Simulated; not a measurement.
# Cl2B2O2H10, r2SCAN: a self-consistent calculation at fixed positions

Program: an electronic-structure code (development build), plane waves with its own PAW datasets. The cell is a known structure type with other elements put in, at an estimated volume, with no exact symmetry. It was generated, and needn't be a real material.

## Input

Lengths are in Å, energies in eV and positions fractional. Keys for the starting density, mixing and convergence are left out.

```yaml
crystal:
  lattice:
    - [3.41843409, 3.01648771, 0.00205563]
    - [3.41579372, -3.01349972, 0.00137846]
    - [-0.00424789, -0.00094744, -8.44530074]
  atoms:
    - { symbol: Cl, position: [0.650694, 0.333942, 0.157655] }
    - { symbol: Cl, position: [0.351013, 0.656874, 0.653555] }
    - { symbol: B, position: [0.851753, 0.146212, 0.975517] }
    - { symbol: B, position: [0.146667, 0.854677, 0.473354] }
    - { symbol: O, position: [0.104683, 0.897626, 0.045919] }
    - { symbol: O, position: [0.884202, 0.095461, 0.548155] }
    - { symbol: H, position: [0.962675, 0.31007, 0.907965] }
    - { symbol: H, position: [0.027928, 0.681312, 0.405487] }
    - { symbol: H, position: [0.681273, 0.024409, 0.906219] }
    - { symbol: H, position: [0.321045, 0.975217, 0.406959] }
    - { symbol: H, position: [0.206369, 0.793434, 0.951919] }
    - { symbol: H, position: [0.787103, 0.205637, 0.449967] }
    - { symbol: H, position: [0.01629, 0.744335, 0.118454] }
    - { symbol: H, position: [0.990479, 0.251853, 0.614077] }
    - { symbol: H, position: [0.248222, 0.982036, 0.112496] }
    - { symbol: H, position: [0.750406, 0.014488, 0.620609] }
kpoints:
  mp_grid: { grid: [4, 4, 2], shift: [0.0, 0.0, 0.0] }
magnetization:
  spin_polarized: false
scf:
  occupations: { method: fermi_dirac }
  lower_state_search: "off"
hamiltonian:
  pseudopotentials: { kind: paw }
  xc: r2scan
basis:
  ecutwfc: 500
```

## Result

- Free energy: -3771.5345 eV per cell, -235.7209 eV per atom (its zero depends on the PAW datasets)
- Energy extrapolated to zero smearing: -3771.4670 eV per cell
- Valence electrons: 42
- k-points at the start of the run: 20
- Spin: not polarised

Electrons near each atom are the smooth valence density's integral over a sphere (radii in Å: Cl 1.28, B 1.15, O 0.95, H 0.66). The spheres may overlap, only waves up to 11 Å⁻¹ are summed, and the values aren't ionic charges.

| Atom | Electrons |
|---|---|
| Cl 1 | 6.26 |
| Cl 2 | 6.26 |
| B 3 | 3.58 |
| B 4 | 3.47 |
| O 5 | 6.15 |
| O 6 | 6.11 |
| H 7 | 0.87 |
| H 8 | 0.83 |
| H 9 | 0.83 |
| H 10 | 0.82 |
| H 11 | 0.92 |
| H 12 | 0.85 |
| H 13 | 0.84 |
| H 14 | 0.81 |
| H 15 | 1.00 |
| H 16 | 1.01 |

Long-wave Fourier components of the smooth valence density, as its integral over the cell times exp(-iG·r), in electrons:

| h k l | d, Å | Re | Im |
|---|---|---|---|
| 0 0 1 | 8.445 | -0.10 | -0.05 |
| 1 0 0 | 4.524 | 6.90 | 0.37 |
| 0 1 0 | 4.520 | 7.97 | -0.01 |
| 0 0 2 | 4.223 | 10.9 | -12.2 |
| 1 0 -1 | 3.989 | -2.15 | 0.64 |
| 1 0 1 | 3.986 | 2.77 | 0.55 |
| 0 1 -1 | 3.986 | 3.01 | -1.20 |
| 0 1 1 | 3.984 | -2.78 | -1.23 |
| 1 1 0 | 3.417 | 20.9 | 0.72 |
| 1 1 -1 | 3.169 | -0.28 | -0.31 |
| 1 1 1 | 3.167 | 0.41 | -0.27 |
| 1 0 -2 | 3.088 | 9.20 | -0.68 |
| 0 1 -2 | 3.086 | 9.52 | 0.05 |
| 1 0 2 | 3.086 | 9.39 | 0.69 |

This state isn't known to be the ground state.
